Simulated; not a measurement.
# S4La4, r2SCAN: a self-consistent calculation at fixed positions

Program: an electronic-structure code (development build), plane waves with its own PAW datasets. The cell is strained, with displaced atoms. It was generated, and needn't be a real material.

## Input

Lengths are in Å, energies in eV and positions fractional. Keys for the starting density, mixing and convergence are left out.

```yaml
crystal:
  lattice:
    - [-2.933488, 5.894041, 2.938431]
    - [2.976286, -2.95776, 5.941139]
    - [2.970145, 2.962603, 0.005492]
  atoms:
    - { symbol: S, position: [0.264784, 0.399401, 0.872625] }
    - { symbol: S, position: [0.240226, 0.886092, 0.373072] }
    - { symbol: S, position: [0.763745, 0.139503, 0.623945] }
    - { symbol: S, position: [0.729693, 0.612907, 0.156041] }
    - { symbol: La, position: [0.993629, 0.040489, 0.964997] }
    - { symbol: La, position: [0.979176, 0.476446, 0.518987] }
    - { symbol: La, position: [0.495908, 0.759957, 0.747677] }
    - { symbol: La, position: [0.513115, 0.256287, 0.232675] }
kpoints:
  mp_grid: { grid: [3, 3, 5], shift: [0.5, 0.0, 0.5] }
magnetization:
  spin_polarized: false
scf:
  occupations: { method: fermi_dirac }
  lower_state_search: "off"
hamiltonian:
  pseudopotentials: { kind: paw }
  xc: r2scan
basis:
  ecutwfc: 500
```

## Result

- Free energy: -28700.6455 eV per cell, -3587.5807 eV per atom (its zero depends on the PAW datasets)
- Energy extrapolated to zero smearing: -28700.5797 eV per cell
- Valence electrons: 68
- k-points at the start of the run: 23
- Spin: not polarised

Electrons near each atom are the smooth valence density's integral over a sphere (radii in Å: S 1.32, La 1.40). The spheres may overlap, only waves up to 11 Å⁻¹ are summed, and the values aren't ionic charges.

| Atom | Electrons |
|---|---|
| S 1 | 5.46 |
| S 2 | 5.40 |
| S 3 | 5.60 |
| S 4 | 5.45 |
| La 5 | 8.25 |
| La 6 | 8.26 |
| La 7 | 8.20 |
| La 8 | 8.25 |

Long-wave Fourier components of the smooth valence density, as its integral over the cell times exp(-iG·r), in electrons:

| h k l | d, Å | Re | Im |
|---|---|---|---|
| 0 1 0 | 7.162 | -0.88 | -3.89 |
| 1 0 0 | 6.794 | -0.41 | 1.98 |
| 1 -1 0 | 5.425 | -0.97 | 2.30 |
| 1 1 0 | 4.549 | 2.69 | -3.93 |
| 0 0 1 | 4.009 | -0.15 | 1.50 |
| 1 0 1 | 4.008 | -0.56 | 1.16 |
| 0 1 1 | 3.583 | 0.06 | -0.19 |
| 0 2 0 | 3.581 | 0.60 | -0.02 |
| 1 -1 1 | 3.571 | -1.93 | 1.01 |
| 1 1 1 | 3.428 | 6.56 | 1.93 |
| 1 -2 0 | 3.424 | 5.73 | 0.87 |
| 0 1 -1 | 3.419 | 5.84 | -1.81 |
| 2 0 0 | 3.397 | 6.38 | 1.05 |
| 2 -1 0 | 3.301 | -0.22 | 1.02 |

This state isn't known to be the ground state.
